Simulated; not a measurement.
# Sb2Cd2Br2S4, PBEsol: a self-consistent calculation at fixed positions

Program: an electronic-structure code (development build), plane waves with its own PAW datasets. The cell is strained, with displaced atoms. It was generated, and needn't be a real material.

## Input

Lengths are in Å, energies in eV and positions fractional. Keys for the starting density, mixing and convergence are left out.

```yaml
crystal:
  lattice:
    - [0.000855, 3.794428, 0.003256]
    - [6.209603, -1.895807, -0.002315]
    - [0.180684, -0.00796, -9.31186]
  atoms:
    - { symbol: Sb, position: [0.296214, 0.549602, 0.312148] }
    - { symbol: Sb, position: [0.720357, 0.432427, 0.681816] }
    - { symbol: Cd, position: [0.955845, 0.998893, 0.992123] }
    - { symbol: Cd, position: [0.020356, 0.995227, 0.499461] }
    - { symbol: Br, position: [0.348771, 0.716296, 0.918494] }
    - { symbol: Br, position: [0.641744, 0.303062, 0.06954] }
    - { symbol: S, position: [0.307628, 0.690146, 0.546895] }
    - { symbol: S, position: [0.75981, 0.332028, 0.462862] }
    - { symbol: S, position: [0.914083, 0.823223, 0.239331] }
    - { symbol: S, position: [0.069704, 0.146729, 0.768179] }
kpoints:
  mp_grid: { grid: [5, 3, 2], shift: [0.0, 0.0, 0.0] }
magnetization:
  spin_polarized: false
scf:
  occupations: { method: fermi_dirac }
  lower_state_search: "off"
hamiltonian:
  pseudopotentials: { kind: paw }
  xc: pbesol
basis:
  ecutwfc: 420
```

## Result

- Free energy: -38199.6074 eV per cell, -3819.9607 eV per atom (its zero depends on the PAW datasets)
- Energy extrapolated to zero smearing: -38199.6073 eV per cell
- Valence electrons: 108
- k-points at the start of the run: 16
- Spin: not polarised

Electrons near each atom are the smooth valence density's integral over a sphere (radii in Å: Sb 1.40, Cd 1.40, Br 1.40, S 1.32). The spheres may overlap, only waves up to 11 Å⁻¹ are summed, and the values aren't ionic charges.

| Atom | Electrons |
|---|---|
| Sb 1 | 13.09 |
| Sb 2 | 13.20 |
| Cd 3 | 18.92 |
| Cd 4 | 18.68 |
| Br 5 | 6.12 |
| Br 6 | 6.08 |
| S 7 | 5.47 |
| S 8 | 5.65 |
| S 9 | 5.31 |
| S 10 | 5.38 |

Long-wave Fourier components of the smooth valence density, as the integral over the cell of the density times exp(-iG·r), in electrons:

| h k l | d, Å | Re | Im |
|---|---|---|---|
| 0 0 1 | 9.312 | -9.28 | 1.42 |
| 0 1 0 | 6.209 | 9.78 | 0.29 |
| 0 1 1 | 5.213 | 19.4 | 2.22 |
| 0 1 -1 | 5.120 | 1.76 | -2.45 |
| 0 0 2 | 4.656 | 21.9 | 1.53 |
| 0 1 2 | 3.760 | 28.4 | 2.62 |
| 0 1 -2 | 3.691 | 43.0 | -1.94 |
| 1 0 0 | 3.629 | 24.8 | 2.86 |
| 1 -1 0 | 3.628 | 22.3 | 2.03 |
| 1 -1 -1 | 3.389 | -8.22 | 6.78 |
| 1 0 1 | 3.386 | -11.4 | 6.32 |
| 1 0 -1 | 3.377 | 9.27 | 3.76 |
| 1 -1 1 | 3.372 | 13.0 | 3.80 |
| 0 2 0 | 3.104 | 29.7 | 3.19 |

This state isn't known to be the ground state.
